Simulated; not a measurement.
# CoO3Ca2, r2SCAN with spin-orbit coupling: a self-consistent calculation at fixed positions

Program: an electronic-structure code (development build), plane waves with its own PAW datasets. The cell is strained, with displaced atoms. It was generated, and needn't be a real material.

## Input

Lengths are in Å, energies in eV and positions fractional. Keys for the starting density, mixing and convergence are left out.

```yaml
crystal:
  lattice:
    - [2.375276, 2.260347, -0.022983]
    - [2.396612, -2.282973, 0.002467]
    - [1.561233, 0.052748, -10.64595]
  atoms:
    - { symbol: Co, position: [0.676958, 0.696937, 0.498884], spin: 3, spin_axis: [0.1451, 0.0049, -0.98941] }
    - { symbol: O, position: [0.202319, 0.189167, 0.500051] }
    - { symbol: O, position: [0.839069, 0.847036, 0.33049] }
    - { symbol: Ca, position: [0.31471, 0.347374, 0.269978] }
    - { symbol: Ca, position: [0.190366, 0.155532, 0.719893] }
    - { symbol: O, position: [0.721379, 0.727192, 0.665209] }
kpoints:
  mp_grid: { grid: [6, 6, 2], shift: [0.0, 0.5, 0.0] }
magnetization:
  noncollinear: true
  spin_orbit: true
scf:
  occupations: { method: gaussian, width: 0.0535 }
hamiltonian:
  pseudopotentials: { kind: paw_fr }
  xc: r2scan
basis:
  ecutwfc: 500
```

## Result

- Free energy: -10481.9992 eV per cell, -1746.9999 eV per atom (its zero depends on the PAW datasets)
- Energy extrapolated to zero smearing: -10481.9972 eV per cell
- Valence electrons: 55
- k-points at the start of the run: 72
- Spin: spinor wavefunctions
- Total spin moment of the cell: about (0.5, 0.0, -3.4) μB

Electrons near each atom are the smooth valence density's integral over a sphere (radii in Å: Co 1.39, O 0.95, Ca 1.40). The spheres may overlap, only waves up to 11 Å⁻¹ are summed, and the values aren't ionic charges. The spin moments are the program's own, under a smooth weight round each atom that overlaps its neighbours', so an atom can show some of a neighbour's spin and they needn't add up to the total.

| Atom | Electrons | Spin moment (x, y, z), μB |
|---|---|---|
| Co 1 | 16.73 | 0.40, 0.01, -2.73 |
| O 2 | 5.61 | 0.06, 0.00, -0.38 |
| O 3 | 5.72 | 0.04, 0.00, -0.30 |
| Ca 4 | 8.54 | 0.00, 0.00, 0.00 |
| Ca 5 | 8.61 | 0.00, 0.00, 0.00 |
| O 6 | 5.74 | 0.05, 0.00, -0.33 |

Long-wave Fourier components of the smooth valence density, as its integral over the cell times exp(-iG·r), in electrons:

| h k l | d, Å | Re | Im |
|---|---|---|---|
| 0 0 1 | 10.639 | -31.3 | -0.29 |
| 0 0 2 | 5.319 | 0.07 | -0.90 |
| 0 0 3 | 3.546 | -2.19 | 0.70 |
| 0 1 0 | 3.291 | -0.43 | 6.54 |
| 1 0 0 | 3.255 | -2.77 | 4.68 |
| 0 1 1 | 3.233 | 0.70 | -6.69 |
| 1 0 1 | 3.214 | 2.95 | -7.94 |
| 0 1 -1 | 3.062 | 1.76 | -13.6 |
| 1 0 -1 | 3.020 | 3.68 | -10.6 |
| 0 1 2 | 2.927 | -3.16 | 12.5 |
| 1 0 2 | 2.925 | -4.90 | 13.4 |
| 0 1 -2 | 2.686 | -3.13 | 10.6 |
| 0 0 4 | 2.660 | 20.1 | 1.16 |
| 1 0 -2 | 2.648 | -4.40 | 10.1 |

This state isn't known to be the ground state.
